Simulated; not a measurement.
# Na4F8Co2Ge2, a composed functional: a self-consistent calculation at fixed positions

Program: an electronic-structure code (development build), plane waves with its own PAW datasets. The cell is a known structure type with other elements put in, at an estimated volume. It was generated, and needn't be a real material.

## Input

Lengths are in Å, energies in eV and positions fractional. Keys for the starting density, mixing and convergence are left out.

```yaml
crystal:
  lattice:
    - [5.537552, 0.0, 0.0]
    - [-0.001061, 7.460461, 0.0]
    - [0.0, 0.0, 5.826649]
  atoms:
    - { symbol: Na, position: [0.4842, 0.2504, 0.3212] }
    - { symbol: Na, position: [0.9842, 0.7504, 0.6788] }
    - { symbol: F, position: [0.9246, 0.2229, 0.3818] }
    - { symbol: F, position: [0.4246, 0.7229, 0.6182] }
    - { symbol: F, position: [0.4215, 0.5471, 0.1547] }
    - { symbol: F, position: [0.9215, 0.0471, 0.8453] }
    - { symbol: F, position: [0.3664, 0.9518, 0.2047] }
    - { symbol: F, position: [0.8664, 0.4518, 0.7953] }
    - { symbol: Na, position: [0.9967, 0.4862, 0.1804] }
    - { symbol: Na, position: [0.4967, 0.9862, 0.8196] }
    - { symbol: Co, position: [0.0, 0.0, 0.1855] }
    - { symbol: Co, position: [0.5, 0.5, 0.8145] }
    - { symbol: F, position: [0.8346, 0.7733, 0.2925] }
    - { symbol: F, position: [0.3346, 0.2733, 0.7075] }
    - { symbol: Ge, position: [0.0061, 0.2451, 0.6845] }
    - { symbol: Ge, position: [0.5061, 0.7451, 0.3155] }
kpoints:
  mp_grid: { grid: [3, 3, 3], shift: [0.5, 0.5, 0.5] }
magnetization:
  spin_polarized: false
scf:
  occupations: { method: fermi_dirac }
  lower_state_search: "off"
hamiltonian:
  pseudopotentials: { kind: paw }
  xc:
    exchange: { pbe: { weight: 1.0, kappa: 0.673, mu: 0.1144 } }
    correlation: { pbe: { weight: 1.0, beta: 0.0456 } }
basis:
  ecutwfc: 420
```

## Result

- Free energy: -30959.9966 eV per cell, -1934.9998 eV per atom (its zero depends on the PAW datasets)
- Energy extrapolated to zero smearing: -30959.6918 eV per cell
- Valence electrons: 154
- k-points at the start of the run: 10
- Spin: not polarised

Electrons near each atom are the smooth valence density's integral over a sphere (radii in Å: Na 1.40, F 0.96, Co 1.39, Ge 1.40). The spheres may overlap, only waves up to 11 Å⁻¹ are summed, and the values aren't ionic charges.

| Atom | Electrons |
|---|---|
| Na 1 | 8.27 |
| Na 2 | 8.27 |
| F 3 | 6.74 |
| F 4 | 6.74 |
| F 5 | 6.75 |
| F 6 | 6.75 |
| F 7 | 6.73 |
| F 8 | 6.73 |
| Na 9 | 8.29 |
| Na 10 | 8.29 |
| Co 11 | 16.52 |
| Co 12 | 16.52 |
| F 13 | 6.74 |
| F 14 | 6.74 |
| Ge 15 | 14.16 |
| Ge 16 | 14.16 |

Long-wave Fourier components of the smooth valence density, as its integral over the cell times exp(-iG·r), in electrons:

| h k l | d, Å | Re | Im |
|---|---|---|---|
| 0 0 1 | 5.827 | 0.36 | 0.00 |
| 0 1 1 | 4.592 | 16.3 | -17.7 |
| 0 1 -1 | 4.592 | -16.3 | 17.7 |
| 1 -1 0 | 4.447 | 23.3 | 18.3 |
| 1 1 0 | 4.446 | 17.6 | -20.4 |
| 1 0 1 | 4.014 | 0.16 | -2.83 |
| 1 0 -1 | 4.014 | -0.16 | 2.83 |
| 0 2 0 | 3.730 | 3.39 | 0.82 |
| 1 -1 1 | 3.535 | 5.04 | -5.81 |
| 1 -1 -1 | 3.535 | 5.04 | -5.81 |
| 1 1 1 | 3.535 | 7.61 | 4.89 |
| 1 1 -1 | 3.535 | 7.61 | 4.89 |
| 0 2 1 | 3.142 | 47.7 | 1.57 |
| 0 2 -1 | 3.142 | 47.7 | 1.57 |

This state isn't known to be the ground state.
